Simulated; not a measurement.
# Y2Ag3Mg3, a composed functional: a self-consistent calculation at fixed positions

Program: an electronic-structure code (development build), plane waves with its own PAW datasets. The cell is a crystal's, with a point defect. It was generated, and needn't be a real material.

## Input

Lengths are in Å, energies in eV and positions fractional. Keys for the starting density, mixing and convergence are left out.

```yaml
crystal:
  lattice:
    - [3.892005, 6.672544, 0.004149]
    - [-3.705567, 6.564904, 0.058008]
    - [-0.029091, 0.019384, 4.153221]
  atoms:
    - { symbol: "Y", position: [0.602847, 0.448304, 0.499229] }
    - { symbol: "Y", position: [0.000816, 0.600234, 0.56334] }
    - { symbol: Ag, position: [0.333764, 0.35297, 0.02578] }
    - { symbol: Ag, position: [0.660361, 0.693114, 0.986856] }
    - { symbol: Ag, position: [0.981827, 0.006177, 0.512079] }
    - { symbol: Mg, position: [0.249992, 0.716588, 0.00209] }
    - { symbol: Mg, position: [0.748076, 0.981191, 0.976611] }
    - { symbol: Mg, position: [0.003222, 0.230342, 0.994212] }
kpoints:
  mp_grid: { grid: [3, 3, 4], shift: [0.5, 0.0, 0.0] }
magnetization:
  spin_polarized: false
scf:
  occupations: { method: fermi_dirac }
  lower_state_search: "off"
hamiltonian:
  pseudopotentials: { kind: paw }
  xc: { exchange: pbe, correlation: pbe }
basis:
  ecutwfc: 420
```

## Result

- Free energy: -36240.3091 eV per cell, -4530.0386 eV per atom (its zero depends on the PAW datasets)
- Energy extrapolated to zero smearing: -36240.1989 eV per cell
- Valence electrons: 109
- k-points at the start of the run: 19
- Spin: not polarised

Electrons near each atom are the smooth valence density's integral over a sphere (radii in Å: Y 1.40, Ag 1.40, Mg 1.40). The spheres may overlap, only waves up to 11 Å⁻¹ are summed, and the values aren't ionic charges.

| Atom | Electrons |
|---|---|
| Y 1 | 8.80 |
| Y 2 | 8.84 |
| Ag 3 | 18.10 |
| Ag 4 | 18.14 |
| Ag 5 | 18.16 |
| Mg 6 | 9.06 |
| Mg 7 | 8.99 |
| Mg 8 | 8.92 |

Long-wave Fourier components of the smooth valence density, as its integral over the cell times exp(-iG·r), in electrons:

| h k l | d, Å | Re | Im |
|---|---|---|---|
| 1 0 0 | 6.669 | 10.1 | 6.91 |
| 1 1 0 | 6.617 | 10.0 | 7.89 |
| 0 1 0 | 6.508 | -6.82 | 5.15 |
| 0 0 1 | 4.153 | 25.4 | 4.09 |
| 2 1 0 | 3.862 | 29.1 | -7.45 |
| 1 -1 0 | 3.797 | 35.7 | 14.8 |
| 1 2 0 | 3.768 | 25.0 | -0.64 |
| 1 0 -1 | 3.537 | -17.3 | -9.82 |
| 1 1 1 | 3.533 | -21.0 | -0.20 |
| 0 1 1 | 3.528 | -14.3 | 3.33 |
| 1 0 1 | 3.513 | -25.7 | -1.31 |
| 1 1 -1 | 3.502 | -22.3 | 1.64 |
| 0 1 -1 | 3.474 | -6.20 | 0.74 |
| 2 0 0 | 3.334 | 0.65 | -3.35 |

This state isn't known to be the ground state.
